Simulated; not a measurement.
# NaBr, revPBE: a self-consistent calculation at fixed positions

Program: an electronic-structure code (development build), plane waves with its own PAW datasets. The cell is a known structure type with other elements put in, at an estimated volume. It was generated, and needn't be a real material.

## Input

Lengths are in Å, energies in eV and positions fractional. Keys for the starting density, mixing and convergence are left out.

```yaml
crystal:
  lattice:
    - [0.0, 2.918941, 2.918941]
    - [2.918941, 0.0, 2.918941]
    - [2.918941, 2.918941, 0.0]
  atoms:
    - { symbol: Na, position: [0.0, 0.0, 0.0] }
    - { symbol: Br, position: [0.5, 0.5, 0.5] }
kpoints:
  mp_grid: { grid: [5, 5, 5], shift: [0.0, 0.0, 0.0] }
magnetization:
  spin_polarized: false
scf:
  occupations: { method: fermi_dirac, width: 0.031 }
  lower_state_search: "off"
hamiltonian:
  pseudopotentials: { kind: paw }
  xc: revpbe
basis:
  ecutwfc: 420
```

## Result

- Free energy: -4279.1280 eV per cell, -2139.5640 eV per atom (its zero depends on the PAW datasets)
- Energy extrapolated to zero smearing: -4279.1280 eV per cell
- Valence electrons: 16
- k-points at the start of the run: 10
- Spin: not polarised

Electrons near each atom are the smooth valence density's integral over a sphere (radii in Å: Na 1.40, Br 1.40). The spheres may overlap, only waves up to 11 Å⁻¹ are summed, and the values aren't ionic charges.

| Atom | Electrons |
|---|---|
| Na 1 | 8.26 |
| Br 2 | 6.16 |

Long-wave Fourier components of the smooth valence density, as its integral over the cell times exp(-iG·r), in electrons:

| h k l | d, Å | Re | Im |
|---|---|---|---|
| 0 0 1 | 3.370 | 3.40 | 0.00 |
| 0 1 0 | 3.370 | 3.40 | 0.00 |
| 1 0 0 | 3.370 | 3.40 | 0.00 |
| 1 1 1 | 3.370 | 3.40 | 0.00 |
| 0 1 1 | 2.919 | 9.33 | 0.00 |
| 1 0 1 | 2.919 | 9.33 | 0.00 |
| 1 1 0 | 2.919 | 9.33 | 0.00 |
| 0 1 -1 | 2.064 | 6.34 | 0.00 |
| 1 0 -1 | 2.064 | 6.34 | 0.00 |
| 1 1 2 | 2.064 | 6.34 | 0.00 |
| 1 2 1 | 2.064 | 6.34 | 0.00 |
| 1 -1 0 | 2.064 | 6.34 | 0.00 |
| 2 1 1 | 2.064 | 6.34 | 0.00 |
| 0 1 2 | 1.760 | 4.55 | 0.00 |

This state isn't known to be the ground state.
